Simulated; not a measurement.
# Cu3S3, a composed functional: a self-consistent calculation at fixed positions

Program: an electronic-structure code (development build), plane waves with its own PAW datasets. The cell is a known structure type with other elements put in, at an estimated volume. It was generated, and needn't be a real material.

## Input

Lengths are in Å, energies in eV and positions fractional. Keys for the starting density, mixing and convergence are left out.

```yaml
crystal:
  lattice:
    - [4.97295292, 2.87113489, 1.08475223]
    - [-4.97295292, 2.87113489, 1.08475223]
    - [0.0, -5.74226876, 1.08475223]
  atoms:
    - { symbol: Cu, position: [0.38771, 0.65096, 0.38771] }
    - { symbol: Cu, position: [0.38771, 0.38771, 0.65096] }
    - { symbol: Cu, position: [0.65096, 0.38771, 0.38771] }
    - { symbol: S, position: [0.11224, 0.77552, 0.11224] }
    - { symbol: S, position: [0.11224, 0.11224, 0.77552] }
    - { symbol: S, position: [0.77552, 0.11224, 0.11224] }
kpoints:
  mp_grid: { grid: [6, 6, 6], shift: [0.0, 0.0, 0.0] }
magnetization:
  spin_polarized: false
scf:
  occupations: { method: fermi_dirac }
  lower_state_search: "off"
hamiltonian:
  pseudopotentials: { kind: paw }
  xc: { exchange: r2scan, correlation: pbesol }
basis:
  ecutwfc: 500
```

## Result

- Free energy: -22634.4879 eV per cell, -3772.4146 eV per atom (its zero depends on the PAW datasets)
- Energy extrapolated to zero smearing: -22634.4052 eV per cell
- Valence electrons: 75
- k-points at the start of the run: 32
- Spin: not polarised

Electrons near each atom are the smooth valence density's integral over a sphere (radii in Å: Cu 1.40, S 1.32). The spheres may overlap, only waves up to 11 Å⁻¹ are summed, and the values aren't ionic charges.

| Atom | Electrons |
|---|---|
| Cu 1 | 18.77 |
| Cu 2 | 18.77 |
| Cu 3 | 18.77 |
| S 4 | 5.43 |
| S 5 | 5.43 |
| S 6 | 5.43 |

Long-wave Fourier components of the smooth valence density, as the integral over the cell of the density times exp(-iG·r), in electrons:

| h k l | d, Å | Re | Im |
|---|---|---|---|
| 0 1 -1 | 4.973 | 14.0 | 0.00 |
| 1 0 -1 | 4.973 | 14.0 | 0.00 |
| 1 -1 0 | 4.973 | 14.0 | 0.00 |
| 0 0 1 | 3.044 | -26.3 | -7.96 |
| 0 1 0 | 3.044 | -26.3 | -7.96 |
| 1 0 0 | 3.044 | -26.3 | -7.96 |
| 1 1 -2 | 2.871 | -20.0 | -24.5 |
| 1 -2 1 | 2.871 | -20.0 | -24.5 |
| 2 -1 -1 | 2.871 | -20.0 | 24.5 |
| 1 -1 1 | 2.596 | -7.46 | 15.7 |
| 1 -1 -1 | 2.596 | -7.46 | -15.7 |
| 1 1 -1 | 2.596 | -7.46 | 15.7 |
| 0 2 -2 | 2.486 | -12.8 | 0.00 |
| 2 0 -2 | 2.486 | -12.8 | 0.00 |

This state isn't known to be the ground state.
